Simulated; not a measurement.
# Cm2O4, r2SCAN: a self-consistent calculation at fixed positions

Program: an electronic-structure code (development build), plane waves with its own PAW datasets. The cell is a known structure type with other elements put in, at an estimated volume. It was generated, and needn't be a real material.

## Input

Lengths are in Å, energies in eV and positions fractional. Keys for the starting density, mixing and convergence are left out.

```yaml
crystal:
  lattice:
    - [2.65856399, 2.65856399, 0.0]
    - [-2.65856399, 2.65856399, 0.0]
    - [0.0, 0.0, 5.31712797]
  atoms:
    - { symbol: Cm, position: [0.0, 0.0, 0.0], spin: 6.0 }
    - { symbol: Cm, position: [0.5, 0.5, 0.5], spin: 6.0 }
    - { symbol: O, position: [0.5, 0.0, 0.25] }
    - { symbol: O, position: [0.0, 0.5, 0.75] }
    - { symbol: O, position: [0.5, 0.0, 0.75] }
    - { symbol: O, position: [0.0, 0.5, 0.25] }
kpoints:
  mp_grid: { grid: [5, 5, 4], shift: [0.5, 0.5, 0.0] }
magnetization:
  spin_polarized: true
scf:
  occupations: { method: fermi_dirac }
hamiltonian:
  pseudopotentials: { kind: paw }
  xc: r2scan
basis:
  ecutwfc: 500
```

## Result

- Free energy: -34680.7877 eV per cell, -5780.1313 eV per atom (its zero depends on the PAW datasets)
- Energy extrapolated to zero smearing: -34680.7285 eV per cell
- Valence electrons: 60
- k-points at the start of the run: 18
- Spin: collinear
- Total spin moment of the cell: about 12.0 μB

Electrons near each atom are the smooth valence density's integral over a sphere (radii in Å: Cm 1.40, O 0.95). The spheres may overlap, only waves up to 11 Å⁻¹ are summed, and the values aren't ionic charges. The spin moments are the program's own, from other spheres that don't overlap.

| Atom | Electrons | Spin moment, μB |
|---|---|---|
| Cm 1 | 15.51 | 5.82 |
| Cm 2 | 15.51 | 5.82 |
| O 3 | 5.75 | -0.15 |
| O 4 | 5.75 | -0.15 |
| O 5 | 5.75 | -0.15 |
| O 6 | 5.75 | -0.15 |

Long-wave Fourier components of the smooth valence density, as its integral over the cell times exp(-iG·r), in electrons:

| h k l | d, Å | Re | Im |
|---|---|---|---|
| 0 1 1 | 3.070 | 19.5 | 0.00 |
| 0 1 -1 | 3.070 | 19.5 | 0.00 |
| 1 0 1 | 3.070 | 19.5 | 0.00 |
| 1 0 -1 | 3.070 | 19.5 | 0.00 |
| 1 1 0 | 2.659 | -0.06 | 0.00 |
| 1 -1 0 | 2.659 | -0.06 | 0.00 |
| 0 0 2 | 2.659 | -0.06 | 0.00 |
| 0 2 0 | 1.880 | 20.7 | 0.00 |
| 2 0 0 | 1.880 | 20.7 | 0.00 |
| 1 1 2 | 1.880 | 20.7 | 0.00 |
| 1 1 -2 | 1.880 | 20.7 | 0.00 |
| 1 -1 2 | 1.880 | 20.7 | 0.00 |
| 1 -1 -2 | 1.880 | 20.7 | 0.00 |
| 1 2 1 | 1.603 | 6.50 | 0.00 |

This state isn't known to be the ground state. An open f shell has many self-consistent states, and a run often ends in a higher one.
